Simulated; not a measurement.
# C3SiH6, r2SCAN: a self-consistent calculation at fixed positions

Program: an electronic-structure code (development build), plane waves with its own PAW datasets. The system is an isolated atom, molecule or cluster in a periodic box.

## Input

Lengths are in Å, energies in eV and positions fractional. Keys for the starting density, mixing and convergence are left out.

```yaml
crystal:
  lattice:
    - [12.620134, 0.0, 0.0]
    - [0.0, 13.631877, 0.0]
    - [0.0, 0.0, 11.740764]
  atoms:
    - { symbol: C, position: [0.6078944, 0.395967617, 0.421207544] }
    - { symbol: C, position: [0.588721956, 0.453847826, 0.444643936] }
    - { symbol: Si, position: [0.540294899, 0.584679588, 0.506416783] }
    - { symbol: C, position: [0.395593265, 0.59477191, 0.471286743] }
    - { symbol: H, position: [0.648167883, 0.32571952, 0.378183966] }
    - { symbol: H, position: [0.551967178, 0.601175714, 0.621816034] }
    - { symbol: H, position: [0.585920191, 0.67428048, 0.444736112] }
    - { symbol: H, position: [0.358170585, 0.655924564, 0.52944148] }
    - { symbol: H, position: [0.351832117, 0.538242813, 0.492593886] }
    - { symbol: H, position: [0.380832634, 0.625517687, 0.400237435] }
kpoints:
  mp_grid: { grid: [1, 1, 1], shift: [0.0, 0.0, 0.0] }
magnetization:
  spin_polarized: false
scf:
  occupations: { method: fixed }
  lower_state_search: "off"
hamiltonian:
  pseudopotentials: { kind: paw }
  xc: r2scan
basis:
  ecutwfc: 500
```

## Result

- Free energy: -1474.9452 eV per cell, -147.4945 eV per atom (its zero depends on the PAW datasets)
- Valence electrons: 22
- k-points at the start of the run: 1
- Spin: not polarised

Electrons near each atom are the smooth valence density's integral over a sphere (radii in Å: C 1.06, Si 1.40, H 0.66). The spheres may overlap, only waves up to 11 Å⁻¹ are summed, and the values aren't ionic charges.

| Atom | Electrons |
|---|---|
| C 1 | 5.47 |
| C 2 | 5.43 |
| Si 3 | 4.08 |
| C 4 | 4.73 |
| H 5 | 0.72 |
| H 6 | 0.80 |
| H 7 | 0.71 |
| H 8 | 0.78 |
| H 9 | 1.02 |
| H 10 | 1.07 |

Long-wave Fourier components of the smooth valence density, as its integral over the cell times exp(-iG·r), in electrons:

| h k l | d, Å | Re | Im |
|---|---|---|---|
| 0 1 0 | 13.632 | -17.2 | 2.92 |
| 1 0 0 | 12.620 | -17.3 | 2.47 |
| 0 0 1 | 11.741 | -19.6 | -4.48 |
| 1 1 0 | 9.261 | 17.7 | -4.45 |
| 1 -1 0 | 9.261 | 9.47 | 0.66 |
| 0 1 1 | 8.896 | 13.8 | 0.47 |
| 0 1 -1 | 8.896 | 16.9 | -6.33 |
| 1 0 1 | 8.596 | 16.9 | 1.48 |
| 1 0 -1 | 8.596 | 13.8 | -5.06 |
| 1 1 1 | 7.271 | -15.7 | -0.26 |
| 1 1 -1 | 7.271 | -15.9 | 8.02 |
| 1 -1 1 | 7.271 | -10.7 | -1.95 |
| 1 -1 -1 | 7.271 | -6.29 | -0.20 |
| 0 2 0 | 6.816 | 6.57 | -3.61 |

This state isn't known to be the ground state.
